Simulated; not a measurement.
# O9P3HgNi, PBE: a self-consistent calculation at fixed positions

Program: an electronic-structure code (development build), plane waves with its own PAW datasets. The cell is a known structure type with other elements put in, at an estimated volume. It was generated, and needn't be a real material.

## Input

Lengths are in Å, energies in eV and positions fractional. Keys for the starting density, mixing and convergence are left out.

```yaml
crystal:
  lattice:
    - [4.930781, 2.846787, 2.271379]
    - [-4.930781, 2.846787, 2.271379]
    - [0.0, -5.693575, 2.271379]
  atoms:
    - { symbol: O, position: [0.6401, 0.9022, 0.9425] }
    - { symbol: O, position: [0.9425, 0.6401, 0.9022] }
    - { symbol: O, position: [0.9022, 0.9425, 0.6401] }
    - { symbol: P, position: [0.4795, 0.0311, 0.8974] }
    - { symbol: P, position: [0.8974, 0.4795, 0.0311] }
    - { symbol: P, position: [0.0311, 0.8974, 0.4795] }
    - { symbol: O, position: [0.2751, 0.8695, 0.6217] }
    - { symbol: O, position: [0.6217, 0.2751, 0.8695] }
    - { symbol: O, position: [0.8695, 0.6217, 0.2751] }
    - { symbol: Hg, position: [0.4933, 0.4933, 0.4933] }
    - { symbol: O, position: [0.3653, 0.0995, 0.0686] }
    - { symbol: O, position: [0.0686, 0.3653, 0.0995] }
    - { symbol: O, position: [0.0995, 0.0686, 0.3653] }
    - { symbol: Ni, position: [0.0, 0.0, 0.0] }
kpoints:
  mp_grid: { grid: [4, 4, 4], shift: [0.5, 0.5, 0.5] }
magnetization:
  spin_polarized: false
scf:
  occupations: { method: fermi_dirac, width: 0.0274 }
  lower_state_search: "off"
hamiltonian:
  pseudopotentials: { kind: paw }
  xc: pbe
basis:
  ecutwfc: 420
```

## Result

- Free energy: -27026.1044 eV per cell, -1930.4360 eV per atom (its zero depends on the PAW datasets)
- Energy extrapolated to zero smearing: -27026.0865 eV per cell
- Valence electrons: 107
- k-points at the start of the run: 12
- Spin: not polarised

Electrons near each atom are the smooth valence density's integral over a sphere (radii in Å: O 0.95, P 1.39, Hg 1.40, Ni 1.38). The spheres may overlap, only waves up to 11 Å⁻¹ are summed, and the values aren't ionic charges.

| Atom | Electrons |
|---|---|
| O 1 | 5.97 |
| O 2 | 5.97 |
| O 3 | 5.97 |
| P 4 | 10.42 |
| P 5 | 10.42 |
| P 6 | 10.42 |
| O 7 | 6.09 |
| O 8 | 6.09 |
| O 9 | 6.09 |
| Hg 10 | 18.37 |
| O 11 | 5.96 |
| O 12 | 5.96 |
| O 13 | 5.96 |
| Ni 14 | 17.90 |

Long-wave Fourier components of the smooth valence density, as its integral over the cell times exp(-iG·r), in electrons:

| h k l | d, Å | Re | Im |
|---|---|---|---|
| 0 0 1 | 5.327 | 12.7 | 2.31 |
| 0 1 0 | 5.327 | 12.7 | 2.31 |
| 1 0 0 | 5.327 | 12.7 | 2.31 |
| 1 -1 0 | 4.931 | 27.6 | -17.2 |
| 0 1 -1 | 4.931 | 27.6 | -17.2 |
| 1 0 -1 | 4.931 | 27.6 | 17.2 |
| 1 -1 1 | 3.618 | -13.2 | -6.51 |
| 1 -1 -1 | 3.618 | -13.2 | 6.51 |
| 1 1 -1 | 3.618 | -13.2 | -6.51 |
| 1 0 1 | 3.164 | 14.9 | 0.08 |
| 0 1 1 | 3.164 | 14.9 | 0.08 |
| 1 1 0 | 3.164 | 14.9 | 0.08 |
| 2 -1 0 | 2.917 | 8.59 | -0.18 |
| 0 2 -1 | 2.917 | 8.59 | -0.18 |

This state isn't known to be the ground state.
